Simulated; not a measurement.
# Pt23SrCr8, PBE: a self-consistent calculation at fixed positions

Program: an electronic-structure code (development build), plane waves with its own PAW datasets. The cell is a crystal's, with a point defect. It was generated, and needn't be a real material.

## Input

Lengths are in Å, energies in eV and positions fractional. Keys for the starting density, mixing and convergence are left out.

```yaml
crystal:
  lattice:
    - [7.99112, 3.97983, -0.012665]
    - [-0.008586, 7.964167, 4.027959]
    - [-0.017093, 0.008858, 8.038203]
  atoms:
    - { symbol: Pt, position: [0.991147, 0.276491, 0.139861] }
    - { symbol: Pt, position: [0.002371, 0.244286, 0.615223] }
    - { symbol: Pt, position: [0.026866, 0.775048, 0.361295] }
    - { symbol: Pt, position: [0.979277, 0.784187, 0.883841] }
    - { symbol: Pt, position: [0.517428, 0.99228, 0.220143] }
    - { symbol: Pt, position: [0.504921, 0.003964, 0.800703] }
    - { symbol: Pt, position: [0.5235, 0.487286, 0.973074] }
    - { symbol: Pt, position: [0.462649, 0.482766, 0.491422] }
    - { symbol: Pt, position: [0.217111, 0.424086, 0.012213] }
    - { symbol: Pt, position: [0.273903, 0.362249, 0.576678] }
    - { symbol: Pt, position: [0.24905, 0.872608, 0.322462] }
    - { symbol: Pt, position: [0.248104, 0.860446, 0.821539] }
    - { symbol: Pt, position: [0.772713, 0.132169, 0.182312] }
    - { symbol: Pt, position: [0.730177, 0.13933, 0.659005] }
    - { symbol: Sr, position: [0.757307, 0.605769, 0.44919] }
    - { symbol: Pt, position: [0.688612, 0.620465, 0.929952] }
    - { symbol: Pt, position: [0.290761, 0.116847, 0.48633] }
    - { symbol: Pt, position: [0.241702, 0.146376, 0.887263] }
    - { symbol: Pt, position: [0.239192, 0.608806, 0.169741] }
    - { symbol: Pt, position: [0.236942, 0.649282, 0.706533] }
    - { symbol: Pt, position: [0.731436, 0.36893, 0.340806] }
    - { symbol: Pt, position: [0.739906, 0.391257, 0.81666] }
    - { symbol: Pt, position: [0.765927, 0.87214, 0.024635] }
    - { symbol: Pt, position: [0.730137, 0.887651, 0.574719] }
    - { symbol: Cr, position: [0.046565, 0.937035, 0.029016] }
    - { symbol: Cr, position: [0.979391, 0.029959, 0.501704] }
    - { symbol: Cr, position: [0.029874, 0.433525, 0.294502] }
    - { symbol: Cr, position: [0.98268, 0.51916, 0.752402] }
    - { symbol: Cr, position: [0.450133, 0.288517, 0.375236] }
    - { symbol: Cr, position: [0.55798, 0.215929, 0.908278] }
    - { symbol: Cr, position: [0.478711, 0.773528, 0.092994] }
    - { symbol: Cr, position: [0.504615, 0.748007, 0.621256] }
kpoints:
  mp_grid: { grid: [3, 3, 3], shift: [0.0, 0.0, 0.5] }
magnetization:
  spin_polarized: false
scf:
  occupations: { method: fermi_dirac, width: 0.0298 }
  lower_state_search: "off"
hamiltonian:
  pseudopotentials: { kind: paw }
  xc: pbe
basis:
  ecutwfc: 420
```

## Result

- Free energy: -318580.4558 eV per cell, -9955.6392 eV per atom (its zero depends on the PAW datasets)
- Energy extrapolated to zero smearing: -318580.3650 eV per cell
- Valence electrons: 536
- k-points at the start of the run: 14
- Spin: not polarised

Electrons near each atom are the smooth valence density's integral over a sphere (radii in Å: Pt 1.40, Sr 1.40, Cr 1.40). The spheres may overlap, only waves up to 11 Å⁻¹ are summed, and the values aren't ionic charges.

| Atom | Electrons |
|---|---|
| Pt 1 | 16.95 |
| Pt 2 | 17.15 |
| Pt 3 | 17.05 |
| Pt 4 | 17.39 |
| Pt 5 | 16.87 |
| Pt 6 | 17.37 |
| Pt 7 | 17.57 |
| Pt 8 | 17.31 |
| Pt 9 | 17.10 |
| Pt 10 | 17.45 |
| Pt 11 | 16.97 |
| Pt 12 | 17.18 |
| Pt 13 | 17.00 |
| Pt 14 | 17.22 |
| Sr 15 | 8.53 |
| Pt 16 | 17.50 |
| Pt 17 | 17.11 |
| Pt 18 | 17.12 |
| Pt 19 | 17.25 |
| Pt 20 | 17.15 |
| Pt 21 | 17.16 |
| Pt 22 | 17.28 |
| Pt 23 | 17.34 |
| Pt 24 | 16.91 |
| Cr 25 | 13.64 |
| Cr 26 | 13.31 |
| Cr 27 | 13.46 |
| Cr 28 | 13.16 |
| Cr 29 | 13.79 |
| Cr 30 | 13.52 |
| Cr 31 | 13.37 |
| Cr 32 | 13.36 |

Long-wave Fourier components of the smooth valence density, as the integral over the cell of the density times exp(-iG·r), in electrons:

| h k l | d, Å | Re | Im |
|---|---|---|---|
| 1 0 0 | 7.991 | -7.60 | -11.4 |
| 0 1 0 | 7.125 | 4.81 | -7.80 |
| 1 1 0 | 7.125 | 18.9 | 12.3 |
| 0 1 1 | 7.013 | -9.77 | 29.3 |
| 0 0 1 | 6.989 | 12.6 | 22.0 |
| 1 0 -1 | 5.958 | 0.42 | 24.5 |
| 1 1 1 | 5.945 | 1.53 | -14.9 |
| 1 -1 -1 | 4.784 | -19.8 | -15.7 |
| 1 0 1 | 4.762 | -8.51 | -0.21 |
| 1 -1 0 | 4.427 | -13.0 | 9.40 |
| 2 1 0 | 4.427 | 14.0 | 12.4 |
| 1 2 1 | 4.390 | -12.8 | 8.70 |
| 1 1 -1 | 4.384 | -8.53 | 13.2 |
| 0 2 1 | 4.096 | 33.8 | 0.29 |

This state isn't known to be the ground state. Spin polarisation was switched off, and a magnetic state may lie much lower.
